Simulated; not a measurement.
# Ba2CuClP2, revPBE0: a self-consistent calculation at fixed positions

Program: an electronic-structure code (development build), plane waves with its own PAW datasets. The cell is a known structure type with other elements put in, at an estimated volume. It was generated, and needn't be a real material.

## Input

Lengths are in Å, energies in eV and positions fractional. Keys for the starting density, mixing and convergence are left out.

```yaml
crystal:
  lattice:
    - [4.478118, 0.0, 0.0]
    - [-2.239059, 3.87817, 0.0]
    - [-2.239059, 1.292723, 10.25716]
  atoms:
    - { symbol: Ba, position: [0.7475, 0.2525, 0.2425] }
    - { symbol: Ba, position: [0.2525, 0.7475, 0.7575] }
    - { symbol: Cu, position: [0.5, 0.5, 0.5] }
    - { symbol: Cl, position: [0.0, 0.0, 0.0] }
    - { symbol: P, position: [0.439, 0.561, 0.317] }
    - { symbol: P, position: [0.561, 0.439, 0.683] }
kpoints:
  mp_grid: { grid: [3, 3, 1], shift: [0, 0, 0] }
magnetization:
  spin_polarized: false
scf:
  occupations: { method: fermi_dirac, width: 0.0184 }
hamiltonian:
  pseudopotentials: { kind: paw }
  xc: revpbe0
basis:
  ecutwfc: 420
```

## Result

The hybrid ran on the mesh above. Its free energy and density were then corrected to a 5×5×2 mesh, by adding the change that a revPBE run showed between the two meshes.

- Free energy: -21143.3270 eV per cell, -3523.8878 eV per atom (its zero depends on the PAW datasets)
- Valence electrons: 56
- k-points at the start of the run: 4
- Spin: not polarised

Electrons near each atom are the smooth valence density's integral over a sphere (radii in Å: Ba 1.40, Cu 1.40, Cl 1.28, P 1.39). The spheres may overlap, only waves up to 11 Å⁻¹ are summed, and the values aren't ionic charges.

| Atom | Electrons |
|---|---|
| Ba 1 | 7.53 |
| Ba 2 | 7.53 |
| Cu 3 | 19.49 |
| Cl 4 | 6.21 |
| P 5 | 5.34 |
| P 6 | 5.34 |

Long-wave Fourier components of the smooth valence density, as its integral over the cell times exp(-iG·r), in electrons:

| h k l | d, Å | Re | Im |
|---|---|---|---|
| 0 0 1 | 10.257 | -14.8 | 0.00 |
| 0 0 2 | 5.129 | 4.86 | 0.00 |
| 1 0 0 | 3.848 | -16.7 | 0.00 |
| 1 -1 -1 | 3.848 | -16.7 | 0.00 |
| 0 1 0 | 3.848 | -16.7 | 0.00 |
| 1 0 -1 | 3.760 | 14.9 | 0.00 |
| 1 -1 0 | 3.760 | 14.9 | 0.00 |
| 0 1 1 | 3.760 | 14.9 | 0.00 |
| 1 0 1 | 3.463 | 28.4 | 0.00 |
| 0 1 -1 | 3.463 | 28.4 | 0.00 |
| 1 -1 -2 | 3.463 | 28.4 | 0.00 |
| 0 0 3 | 3.419 | -7.81 | 0.00 |
| 0 1 2 | 3.281 | -10.2 | 0.00 |
| 1 0 -2 | 3.281 | -10.2 | 0.00 |

This state isn't known to be the ground state.
